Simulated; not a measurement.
# TeRb2Br6, r2SCAN with spin-orbit coupling: a self-consistent calculation at fixed positions

Program: an electronic-structure code (development build), plane waves with its own PAW datasets. The cell is a known structure type with other elements put in, at an estimated volume. It was generated, and needn't be a real material.

## Input

Lengths are in Å, energies in eV and positions fractional. Keys for the starting density, mixing and convergence are left out.

```yaml
crystal:
  lattice:
    - [0.0, 5.294747, 5.294747]
    - [5.294747, 0.0, 5.294747]
    - [5.294747, 5.294747, 0.0]
  atoms:
    - { symbol: Te, position: [0.0, 0.0, 0.0] }
    - { symbol: Rb, position: [0.25, 0.25, 0.25] }
    - { symbol: Rb, position: [0.75, 0.75, 0.75] }
    - { symbol: Br, position: [0.755, 0.245, 0.245] }
    - { symbol: Br, position: [0.245, 0.755, 0.245] }
    - { symbol: Br, position: [0.245, 0.755, 0.755] }
    - { symbol: Br, position: [0.755, 0.245, 0.755] }
    - { symbol: Br, position: [0.245, 0.245, 0.755] }
    - { symbol: Br, position: [0.755, 0.755, 0.245] }
kpoints:
  mp_grid: { grid: [3, 3, 3], shift: [0.0, 0.0, 0.0] }
magnetization:
  noncollinear: true
  spin_orbit: true
scf:
  occupations: { method: cold, width: 0.0416 }
hamiltonian:
  pseudopotentials: { kind: paw_fr }
  xc: r2scan
basis:
  ecutwfc: 500
```

## Result

- Free energy: -30278.1035 eV per cell, -3364.2337 eV per atom (its zero depends on the PAW datasets)
- Energy extrapolated to zero smearing: -30278.1035 eV per cell
- Valence electrons: 76
- k-points at the start of the run: 4
- Spin: spinor wavefunctions, with every site's spin moment under 0.01 μB

Electrons near each atom are the smooth valence density's integral over a sphere (radii in Å: Te 1.40, Rb 1.40, Br 1.40). The spheres may overlap, only waves up to 11 Å⁻¹ are summed, and the values aren't ionic charges.

| Atom | Electrons |
|---|---|
| Te 1 | 14.03 |
| Rb 2 | 7.44 |
| Rb 3 | 7.44 |
| Br 4 | 6.13 |
| Br 5 | 6.13 |
| Br 6 | 6.13 |
| Br 7 | 6.13 |
| Br 8 | 6.13 |
| Br 9 | 6.13 |

Long-wave Fourier components of the smooth valence density, as its integral over the cell times exp(-iG·r), in electrons:

| h k l | d, Å | Re | Im |
|---|---|---|---|
| 0 1 0 | 6.114 | 14.6 | 0.00 |
| 1 0 0 | 6.114 | 14.6 | 0.00 |
| 1 1 1 | 6.114 | 14.6 | 0.00 |
| 0 0 1 | 6.114 | 14.6 | 0.00 |
| 0 1 1 | 5.295 | 10.2 | 0.00 |
| 1 0 1 | 5.295 | 10.2 | 0.00 |
| 1 1 0 | 5.295 | 10.2 | 0.00 |
| 1 1 2 | 3.744 | 13.3 | 0.00 |
| 1 2 1 | 3.744 | 13.3 | 0.00 |
| 1 -1 0 | 3.744 | 13.3 | 0.00 |
| 2 1 1 | 3.744 | 13.3 | 0.00 |
| 0 1 -1 | 3.744 | 13.3 | 0.00 |
| 1 0 -1 | 3.744 | 13.3 | 0.00 |
| 1 2 2 | 3.193 | 9.49 | 0.00 |

This state isn't known to be the ground state.
